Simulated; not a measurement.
# I2H2Se2, a composed functional: a self-consistent calculation at fixed positions

Program: an electronic-structure code (development build), plane waves with its own PAW datasets. The cell is a known structure type with other elements put in, at an estimated volume. It was generated, and needn't be a real material.

## Input

Lengths are in Å, energies in eV and positions fractional. Keys for the starting density, mixing and convergence are left out.

```yaml
crystal:
  lattice:
    - [4.062336, 0.0, 0.0]
    - [0.0, 3.520691, 0.0]
    - [0.0, 0.0, 8.074705]
  atoms:
    - { symbol: I, position: [0.0, 0.5, 0.121] }
    - { symbol: I, position: [0.5, 0.0, 0.879] }
    - { symbol: H, position: [0.0, 0.0, 0.97] }
    - { symbol: H, position: [0.5, 0.5, 0.03] }
    - { symbol: Se, position: [0.0, 0.0, 0.345] }
    - { symbol: Se, position: [0.5, 0.5, 0.655] }
kpoints:
  mp_grid: { grid: [3, 3, 1], shift: [0, 0, 0] }
magnetization:
  spin_polarized: false
scf:
  occupations: { method: fermi_dirac, width: 0.0711 }
hamiltonian:
  pseudopotentials: { kind: paw }
  xc: { exchange: pbe, correlation: pbe, exx: { coeff: 0.353 } }
total_charge: -1
basis:
  ecutwfc: 420
```

## Result

The hybrid ran on the mesh above. Its free energy and density were then corrected to a 5×5×3 mesh, by adding the change that a PBE run showed between the two meshes.

- Free energy: -25992.1985 eV per cell, -4332.0331 eV per atom (its zero depends on the PAW datasets)
- Valence electrons: 69
- k-points at the start of the run: 4
- Spin: not polarised

Electrons near each atom are the smooth valence density's integral over a sphere (radii in Å: I 1.40, H 0.66, Se 1.40). The spheres may overlap, only waves up to 11 Å⁻¹ are summed, and the values aren't ionic charges.

| Atom | Electrons |
|---|---|
| I 1 | 15.37 |
| I 2 | 15.37 |
| H 3 | 0.63 |
| H 4 | 0.63 |
| Se 5 | 15.15 |
| Se 6 | 15.15 |

Long-wave Fourier components of the smooth valence density, as its integral over the cell times exp(-iG·r), in electrons:

| h k l | d, Å | Re | Im |
|---|---|---|---|
| 0 0 1 | 8.075 | 7.43 | 0.00 |
| 0 0 2 | 4.037 | -6.63 | 0.00 |
| 1 0 1 | 3.629 | 0.00 | -35.6 |
| 1 0 -1 | 3.629 | 0.00 | 35.6 |
| 0 1 1 | 3.227 | 0.00 | -4.01 |
| 0 1 -1 | 3.227 | 0.00 | 4.01 |
| 1 0 2 | 2.864 | 0.00 | 0.62 |
| 1 0 -2 | 2.864 | 0.00 | -0.62 |
| 0 0 3 | 2.692 | 8.99 | 0.00 |
| 1 1 0 | 2.660 | 3.21 | 0.00 |
| 1 -1 0 | 2.660 | 3.21 | 0.00 |
| 0 1 2 | 2.654 | 0.00 | 37.2 |
| 0 1 -2 | 2.654 | 0.00 | -37.2 |
| 1 1 1 | 2.527 | -22.0 | 0.00 |

This state isn't known to be the ground state.
